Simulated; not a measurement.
# HgSeS3Cd, r2SCAN: a self-consistent calculation at fixed positions

Program: an electronic-structure code (development build), plane waves with its own PAW datasets. The cell is a crystal's, with a point defect. It was generated, and needn't be a real material.

## Input

Lengths are in Å, energies in eV and positions fractional. Keys for the starting density, mixing and convergence are left out.

```yaml
crystal:
  lattice:
    - [-0.028696, 0.089273, 4.494095]
    - [5.693912, -5.785424, 2.090665]
    - [5.771479, 5.834296, -2.166744]
  atoms:
    - { symbol: Hg, position: [0.03286, 0.979035, 0.996244] }
    - { symbol: Se, position: [0.39958, 0.015816, 0.271004] }
    - { symbol: S, position: [0.572233, 0.282047, 0.968296] }
    - { symbol: S, position: [0.197828, 0.972019, 0.744645] }
    - { symbol: S, position: [0.834864, 0.716201, 0.022992] }
    - { symbol: Cd, position: [0.76403, 0.480667, 0.501469] }
kpoints:
  mp_grid: { grid: [4, 3, 3], shift: [0.5, 0.5, 0.0] }
magnetization:
  spin_polarized: false
scf:
  occupations: { method: fermi_dirac }
  lower_state_search: "off"
hamiltonian:
  pseudopotentials: { kind: paw }
  xc: r2scan
total_charge: 2
basis:
  ecutwfc: 500
```

## Result

- Free energy: -30281.9444 eV per cell, -5046.9907 eV per atom (its zero depends on the PAW datasets)
- Energy extrapolated to zero smearing: -30281.6579 eV per cell
- Valence electrons: 72
- k-points at the start of the run: 18
- Spin: not polarised

Electrons near each atom are the smooth valence density's integral over a sphere (radii in Å: Hg 1.40, Se 1.40, S 1.32, Cd 1.40). The spheres may overlap, only waves up to 11 Å⁻¹ are summed, and the values aren't ionic charges.

| Atom | Electrons |
|---|---|
| Hg 1 | 18.48 |
| Se 2 | 14.43 |
| S 3 | 4.61 |
| S 4 | 4.76 |
| S 5 | 4.68 |
| Cd 6 | 18.24 |

Long-wave Fourier components of the smooth valence density, as its integral over the cell times exp(-iG·r), in electrons:

| h k l | d, Å | Re | Im |
|---|---|---|---|
| 0 0 1 | 8.226 | 8.36 | -8.62 |
| 0 1 0 | 8.153 | 17.9 | -0.38 |
| 0 1 -1 | 5.851 | 31.1 | 13.6 |
| 0 1 1 | 5.732 | 29.7 | -4.50 |
| 1 0 0 | 4.250 | 5.92 | 6.41 |
| 1 0 -1 | 4.201 | 17.3 | -23.8 |
| 1 1 0 | 4.163 | 5.37 | -22.5 |
| 1 1 -1 | 4.138 | 18.1 | 5.63 |
| 0 0 2 | 4.113 | 21.9 | 3.80 |
| 0 2 0 | 4.077 | 38.8 | 6.43 |
| 0 1 -2 | 3.703 | -19.1 | -2.99 |
| 0 2 -1 | 3.683 | -4.25 | 8.61 |
| 0 1 2 | 3.642 | -14.3 | 4.50 |
| 0 2 1 | 3.623 | -12.1 | -7.96 |

This state isn't known to be the ground state.
